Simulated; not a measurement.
# KF, r2SCAN: a self-consistent calculation at fixed positions

Program: an electronic-structure code (development build), plane waves with its own PAW datasets. The cell is a known structure type with other elements put in, then strained and with its atoms displaced. It was generated, and needn't be a real material.

## Input

Lengths are in Å, energies in eV and positions fractional. Keys for the starting density, mixing and convergence are left out.

```yaml
crystal:
  lattice:
    - [0.01597, 2.634965, 2.683952]
    - [2.635988, 0.022564, 2.677358]
    - [2.652923, 2.645304, 0.00563]
  atoms:
    - { symbol: K, position: [0.983271, 0.912422, 0.027347] }
    - { symbol: F, position: [0.540304, 0.345443, 0.564705] }
kpoints:
  mp_grid: { grid: [6, 6, 6], shift: [0.0, 0.0, 0.0] }
magnetization:
  spin_polarized: false
scf:
  occupations: { method: gaussian, width: 0.0789 }
  lower_state_search: "off"
hamiltonian:
  pseudopotentials: { kind: paw }
  xc: r2scan
basis:
  ecutwfc: 500
```

## Result

- Free energy: -2355.1108 eV per cell, -1177.5554 eV per atom (its zero depends on the PAW datasets)
- Energy extrapolated to zero smearing: -2355.1108 eV per cell
- Valence electrons: 16
- k-points at the start of the run: 112
- Spin: not polarised

Electrons near each atom are the smooth valence density's integral over a sphere (radii in Å: K 1.40, F 0.96). The spheres may overlap, only waves up to 11 Å⁻¹ are summed, and the values aren't ionic charges.

| Atom | Electrons |
|---|---|
| K 1 | 7.89 |
| F 2 | 6.73 |

Long-wave Fourier components of the smooth valence density, as its integral over the cell times exp(-iG·r), in electrons:

| h k l | d, Å | Re | Im |
|---|---|---|---|
| 1 1 1 | 3.074 | -0.82 | 0.67 |
| 0 0 1 | 3.066 | -0.12 | 1.35 |
| 1 0 0 | 3.049 | -0.35 | 1.95 |
| 0 1 0 | 3.039 | 1.19 | -1.97 |
| 1 1 0 | 2.678 | 7.55 | 6.21 |
| 0 1 1 | 2.636 | 8.52 | 4.42 |
| 1 0 1 | 2.629 | 8.52 | -3.48 |
| 2 1 1 | 1.880 | 5.85 | 1.64 |
| 1 0 -1 | 1.879 | 6.14 | 1.27 |
| 1 2 1 | 1.878 | 2.37 | 5.76 |
| 1 1 2 | 1.873 | 6.11 | 0.43 |
| 0 1 -1 | 1.872 | 2.62 | 5.31 |
| 1 -1 0 | 1.850 | 3.47 | -4.49 |
| 2 2 1 | 1.613 | -0.80 | -0.96 |

This state isn't known to be the ground state.
